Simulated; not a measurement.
# NbS2, r2SCAN with spin-orbit coupling: a self-consistent calculation at fixed positions

Program: an electronic-structure code (development build), plane waves with its own PAW datasets. The cell is a known structure type with other elements put in, at an estimated volume. It was generated, and needn't be a real material.

## Input

Lengths are in Å, energies in eV and positions fractional. Keys for the starting density, mixing and convergence are left out.

```yaml
crystal:
  lattice:
    - [3.302181, 0.0, 0.0]
    - [-1.651091, 2.859775, 0.0]
    - [-1.651091, 0.953258, 6.023686]
  atoms:
    - { symbol: Nb, position: [0.3333, 0.6667, 0.0], spin: 1, spin_axis: [1.0, 0.0, 0.0] }
    - { symbol: S, position: [0.5763, 0.4237, 0.729] }
    - { symbol: S, position: [0.7547, 0.2453, 0.264] }
kpoints:
  mp_grid: { grid: [6, 6, 3], shift: [0.0, 0.0, 0.0] }
magnetization:
  noncollinear: true
  spin_orbit: true
scf:
  occupations: { method: fermi_dirac, width: 0.0795 }
hamiltonian:
  pseudopotentials: { kind: paw_fr }
  xc: r2scan
basis:
  ecutwfc: 500
```

## Result

- Free energy: -6372.8469 eV per cell, -2124.2823 eV per atom (its zero depends on the PAW datasets)
- Energy extrapolated to zero smearing: -6372.8319 eV per cell
- Valence electrons: 25
- k-points at the start of the run: 108
- Spin: spinor wavefunctions
- Total spin moment of the cell: about (0.8, 0.0, 0.0) μB

Electrons near each atom are the smooth valence density's integral over a sphere (radii in Å: Nb 1.40, S 1.32). The spheres may overlap, only waves up to 11 Å⁻¹ are summed, and the values aren't ionic charges. The spin moments are the program's own, under a smooth weight round each atom that overlaps its neighbours', so an atom can show some of a neighbour's spin and they needn't add up to the total.

| Atom | Electrons | Spin moment (x, y, z), μB |
|---|---|---|
| Nb 1 | 11.41 | 0.41, 0.00, 0.00 |
| S 2 | 5.41 | 0.03, 0.00, 0.00 |
| S 3 | 5.45 | 0.04, 0.00, 0.00 |

Long-wave Fourier components of the smooth valence density, as its integral over the cell times exp(-iG·r), in electrons:

| h k l | d, Å | Re | Im |
|---|---|---|---|
| 0 0 1 | 6.024 | 9.63 | -0.02 |
| 0 0 2 | 3.012 | 1.57 | -0.23 |
| 0 1 0 | 2.825 | -5.19 | 1.97 |
| 1 -1 -1 | 2.825 | -5.19 | 1.97 |
| 1 0 0 | 2.825 | -5.19 | -1.97 |
| 0 1 1 | 2.727 | -3.97 | 3.49 |
| 1 -1 0 | 2.727 | -3.97 | 3.49 |
| 1 0 -1 | 2.727 | -3.97 | -3.49 |
| 0 1 -1 | 2.416 | -1.53 | 6.05 |
| 1 -1 -2 | 2.416 | -1.54 | 6.04 |
| 1 0 1 | 2.416 | -1.53 | -6.05 |
| 0 1 2 | 2.243 | -1.17 | 6.02 |
| 1 -1 1 | 2.243 | -1.17 | 6.02 |
| 1 0 -2 | 2.243 | -1.17 | -6.02 |

This state isn't known to be the ground state.
